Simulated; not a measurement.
# Sr2F2Cl2, r2SCAN: a self-consistent calculation at fixed positions

Program: an electronic-structure code (development build), plane waves with its own PAW datasets. The cell matches entry 9013892 of the Crystallography Open Database, at 1.003 times its volume per atom.

## Input

Lengths are in Å, energies in eV and positions fractional. Keys for the starting density, mixing and convergence are left out.

```yaml
crystal:
  lattice:
    - [4.130103, 0.0, 0.0]
    - [0.0, 4.130103, 0.0]
    - [0.0, 0.0, 6.964987]
  atoms:
    - { symbol: Sr, position: [0.25, 0.25, 0.2015] }
    - { symbol: Sr, position: [0.75, 0.75, 0.7985] }
    - { symbol: F, position: [0.75, 0.25, 0.0] }
    - { symbol: F, position: [0.25, 0.75, 0.0] }
    - { symbol: Cl, position: [0.25, 0.25, 0.6429] }
    - { symbol: Cl, position: [0.75, 0.75, 0.3571] }
kpoints:
  mp_grid: { grid: [4, 4, 3], shift: [0.5, 0.5, 0.0] }
magnetization:
  spin_polarized: false
scf:
  occupations: { method: cold, width: 0.1207 }
  lower_state_search: "off"
hamiltonian:
  pseudopotentials: { kind: paw }
  xc: r2scan
basis:
  ecutwfc: 500
```

## Result

- Free energy: -10912.6403 eV per cell, -1818.7734 eV per atom (its zero depends on the PAW datasets)
- Energy extrapolated to zero smearing: -10912.6403 eV per cell
- Valence electrons: 48
- k-points at the start of the run: 6
- Spin: not polarised

Electrons near each atom are the smooth valence density's integral over a sphere (radii in Å: Sr 1.40, F 0.96, Cl 1.28). The spheres may overlap, only waves up to 11 Å⁻¹ are summed, and the values aren't ionic charges.

| Atom | Electrons |
|---|---|
| Sr 1 | 8.00 |
| Sr 2 | 8.00 |
| F 3 | 6.76 |
| F 4 | 6.76 |
| Cl 5 | 6.27 |
| Cl 6 | 6.27 |

Long-wave Fourier components of the smooth valence density, as its integral over the cell times exp(-iG·r), in electrons:

| h k l | d, Å | Re | Im |
|---|---|---|---|
| 0 0 1 | 6.965 | 10.7 | 0.00 |
| 0 1 1 | 3.553 | -3.70 | 0.00 |
| 0 1 -1 | 3.553 | 3.70 | 0.00 |
| 1 0 1 | 3.553 | -3.70 | 0.00 |
| 1 0 -1 | 3.553 | 3.70 | 0.00 |
| 0 0 2 | 3.482 | 1.12 | 0.00 |
| 1 1 0 | 2.920 | -4.89 | 0.00 |
| 1 -1 0 | 2.920 | 4.89 | 0.00 |
| 1 1 1 | 2.693 | 11.7 | 0.00 |
| 1 1 -1 | 2.693 | 11.7 | 0.00 |
| 1 -1 1 | 2.693 | -11.7 | 0.00 |
| 1 -1 -1 | 2.693 | -11.7 | 0.00 |
| 0 1 2 | 2.662 | -10.3 | 0.00 |
| 0 1 -2 | 2.662 | 10.3 | 0.00 |

This state isn't known to be the ground state.
